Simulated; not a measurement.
# Ge2Dy2Y2, a composed functional: a self-consistent calculation at fixed positions

Program: an electronic-structure code (development build), plane waves with its own PAW datasets. The cell is a known structure type with other elements put in, at an estimated volume. It was generated, and needn't be a real material.

## Input

Lengths are in Å, energies in eV and positions fractional. Keys for the starting density, mixing and convergence are left out.

```yaml
crystal:
  lattice:
    - [0.0, 4.333302, 0.0]
    - [4.333302, 0.0, 0.0]
    - [2.166651, 2.166651, -8.164673]
  atoms:
    - { symbol: Ge, position: [0.136, 0.136, 0.728] }
    - { symbol: Ge, position: [0.864, 0.864, 0.272] }
    - { symbol: Dy, position: [0.5, 0.0, 0.0] }
    - { symbol: Dy, position: [0.0, 0.5, 0.0] }
    - { symbol: "Y", position: [0.333, 0.333, 0.334] }
    - { symbol: "Y", position: [0.667, 0.667, 0.666] }
kpoints:
  mp_grid: { grid: [4, 4, 3], shift: [0.0, 0.0, 0.0] }
magnetization:
  spin_polarized: false
scf:
  occupations: { method: fermi_dirac, width: 0.1365 }
  lower_state_search: "off"
hamiltonian:
  pseudopotentials: { kind: paw }
  xc: { exchange: { slater: 0.59, pbe: 0.41 }, correlation: lda }
basis:
  ecutwfc: 420
```

## Result

- Free energy: -37155.2303 eV per cell, -6192.5384 eV per atom (its zero depends on the PAW datasets)
- Energy extrapolated to zero smearing: -37154.1641 eV per cell
- Valence electrons: 90
- k-points at the start of the run: 17
- Spin: not polarised

Electrons near each atom are the smooth valence density's integral over a sphere (radii in Å: Ge 1.40, Dy 1.40, Y 1.40). The spheres may overlap, only waves up to 11 Å⁻¹ are summed, and the values aren't ionic charges.

| Atom | Electrons |
|---|---|
| Ge 1 | 13.06 |
| Ge 2 | 13.06 |
| Dy 3 | 18.12 |
| Dy 4 | 18.12 |
| Y 5 | 8.83 |
| Y 6 | 8.83 |

Long-wave Fourier components of the smooth valence density, as its integral over the cell times exp(-iG·r), in electrons:

| h k l | d, Å | Re | Im |
|---|---|---|---|
| 0 0 1 | 8.165 | 23.7 | 0.00 |
| 0 1 0 | 4.188 | 7.86 | 0.00 |
| 0 1 1 | 4.188 | 7.86 | 0.00 |
| 1 0 0 | 4.188 | 7.86 | 0.00 |
| 1 0 1 | 4.188 | 7.86 | 0.00 |
| 0 0 2 | 4.082 | 1.62 | 0.00 |
| 0 1 2 | 3.390 | -5.66 | 0.00 |
| 0 1 -1 | 3.390 | -5.66 | 0.00 |
| 1 0 2 | 3.390 | -5.66 | 0.00 |
| 1 0 -1 | 3.390 | -5.66 | 0.00 |
| 1 1 1 | 3.064 | 4.69 | 0.00 |
| 1 -1 0 | 3.064 | 4.70 | 0.00 |
| 1 1 0 | 2.869 | -32.1 | 0.00 |
| 1 1 2 | 2.869 | -32.1 | 0.00 |

This state isn't known to be the ground state.
